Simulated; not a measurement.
# YV2O8K3, a composed functional: a self-consistent calculation at fixed positions

Program: an electronic-structure code (development build), plane waves with its own PAW datasets. The cell is disordered. It was generated, and needn't be a real material.

## Input

Lengths are in Å, energies in eV and positions fractional. Keys for the starting density, mixing and convergence are left out.

```yaml
crystal:
  lattice:
    - [7.655705, 0.250114, -0.224294]
    - [-0.777605, 5.24665, 3.683416]
    - [-1.205799, -1.030779, 5.362]
  atoms:
    - { symbol: "Y", position: [0.737691, 0.872765, 0.193811] }
    - { symbol: V, position: [0.755906, 0.381771, 0.810401] }
    - { symbol: V, position: [0.097299, 0.146987, 0.191499] }
    - { symbol: O, position: [0.86333, 0.468434, 0.426587] }
    - { symbol: O, position: [0.604707, 0.996583, 0.483771] }
    - { symbol: O, position: [0.677073, 0.721817, 0.800252] }
    - { symbol: O, position: [0.777548, 0.281403, 0.266172] }
    - { symbol: O, position: [0.469902, 0.274811, 0.900221] }
    - { symbol: O, position: [0.449901, 0.051167, 0.790129] }
    - { symbol: O, position: [0.380675, 0.901134, 0.097873] }
    - { symbol: O, position: [0.258875, 0.24782, 0.654094] }
    - { symbol: K, position: [0.055503, 0.691276, 0.00299] }
    - { symbol: K, position: [0.467361, 0.404159, 0.285724] }
    - { symbol: K, position: [0.331358, 0.707335, 0.591358] }
kpoints:
  mp_grid: { grid: [3, 3, 4], shift: [0.5, 0.5, 0.0] }
magnetization:
  spin_polarized: false
scf:
  occupations: { method: fermi_dirac, width: 0.039 }
  lower_state_search: "off"
hamiltonian:
  pseudopotentials: { kind: paw }
  xc: { exchange: { slater: 0.43, pbe: 0.57 }, correlation: pbe }
basis:
  ecutwfc: 420
```

## Result

- Free energy: -18525.0222 eV per cell, -1323.2159 eV per atom (its zero depends on the PAW datasets)
- Energy extrapolated to zero smearing: -18524.9622 eV per cell
- Valence electrons: 112
- k-points at the start of the run: 19
- Spin: not polarised

Electrons near each atom are the smooth valence density's integral over a sphere (radii in Å: Y 1.40, V 1.40, O 0.95, K 1.40). The spheres may overlap, only waves up to 11 Å⁻¹ are summed, and the values aren't ionic charges.

| Atom | Electrons |
|---|---|
| Y 1 | 8.69 |
| V 2 | 11.69 |
| V 3 | 11.56 |
| O 4 | 5.39 |
| O 5 | 5.31 |
| O 6 | 5.37 |
| O 7 | 5.32 |
| O 8 | 5.37 |
| O 9 | 5.30 |
| O 10 | 5.37 |
| O 11 | 5.31 |
| K 12 | 7.88 |
| K 13 | 7.92 |
| K 14 | 7.90 |

Long-wave Fourier components of the smooth valence density, as its integral over the cell times exp(-iG·r), in electrons:

| h k l | d, Å | Re | Im |
|---|---|---|---|
| 1 0 0 | 7.421 | -12.7 | 9.39 |
| 0 1 0 | 5.851 | 0.79 | -11.1 |
| 0 0 1 | 4.936 | 7.99 | -4.16 |
| 0 1 1 | 4.892 | 1.81 | -8.11 |
| 1 0 -1 | 4.617 | 4.53 | 12.9 |
| 1 -1 0 | 4.607 | -6.38 | -8.87 |
| 1 -1 -1 | 4.593 | -9.07 | -0.89 |
| 1 1 0 | 4.582 | -5.53 | -9.78 |
| 1 0 1 | 3.740 | 5.09 | -11.7 |
| 1 1 1 | 3.714 | 0.63 | -4.52 |
| 2 0 0 | 3.710 | -8.51 | 2.54 |
| 2 0 -1 | 3.350 | 11.9 | 2.05 |
| 2 -1 -1 | 3.346 | -1.37 | 6.97 |
| 0 1 -1 | 3.183 | 6.51 | 9.15 |

This state isn't known to be the ground state.
